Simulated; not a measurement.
# HGeGaCa, ωPBEh: a self-consistent calculation at fixed positions

Program: an electronic-structure code (development build), plane waves with its own PAW datasets. The cell is a known structure type with other elements put in, then strained and with its atoms displaced. It was generated, and needn't be a real material.

## Input

Lengths are in Å, energies in eV and positions fractional. Keys for the starting density, mixing and convergence are left out.

```yaml
crystal:
  lattice:
    - [4.011541, 0.033961, 0.023277]
    - [-1.976359, 3.507865, 0.013425]
    - [0.027099, 0.033693, 4.861327]
  atoms:
    - { symbol: H, position: [0.692824, 0.336623, 0.913246] }
    - { symbol: Ge, position: [0.321143, 0.654577, 0.445359] }
    - { symbol: Ga, position: [0.6833, 0.355317, 0.531169] }
    - { symbol: Ca, position: [0.011108, 0.987563, 0.007714] }
kpoints:
  mp_grid: { grid: [3, 3, 2], shift: [0, 0, 0] }
magnetization:
  spin_polarized: false
scf:
  occupations: { method: methfessel_paxton, width: 0.011 }
hamiltonian:
  pseudopotentials: { kind: paw }
  xc: wpbeh
basis:
  ecutwfc: 420
```

## Result

The hybrid ran on the mesh above. Its free energy and density were then corrected to a 5×5×4 mesh, by adding the change that a PBE run showed between the two meshes.

- Free energy: -9915.2506 eV per cell, -2478.8126 eV per atom (its zero depends on the PAW datasets)
- Valence electrons: 38
- k-points at the start of the run: 10
- Spin: not polarised

Electrons near each atom are the smooth valence density's integral over a sphere (radii in Å: H 0.66, Ge 1.40, Ga 1.40, Ca 1.40). The spheres may overlap, only waves up to 11 Å⁻¹ are summed, and the values aren't ionic charges.

| Atom | Electrons |
|---|---|
| H 1 | 0.67 |
| Ge 2 | 13.24 |
| Ga 3 | 12.33 |
| Ca 4 | 8.39 |

Long-wave Fourier components of the smooth valence density, as its integral over the cell times exp(-iG·r), in electrons:

| h k l | d, Å | Re | Im |
|---|---|---|---|
| 0 0 1 | 4.861 | -13.8 | -1.81 |
| 0 1 0 | 3.524 | -6.23 | 0.82 |
| 1 0 0 | 3.511 | -2.67 | -0.29 |
| 1 -1 0 | 3.461 | -4.27 | -1.02 |
| 0 1 1 | 2.872 | 19.8 | -0.30 |
| 1 0 1 | 2.869 | 7.69 | 0.59 |
| 0 1 -1 | 2.834 | 10.9 | -0.88 |
| 1 0 -1 | 2.824 | 17.2 | -0.01 |
| 1 -1 1 | 2.823 | 17.8 | -0.98 |
| 1 -1 -1 | 2.816 | 8.80 | -1.59 |
| 0 0 2 | 2.430 | 18.8 | 2.37 |
| 1 1 0 | 2.042 | 18.3 | -0.63 |
| 1 0 2 | 2.014 | 4.64 | -0.62 |
| 0 1 2 | 2.014 | -9.16 | -1.93 |

This state isn't known to be the ground state.
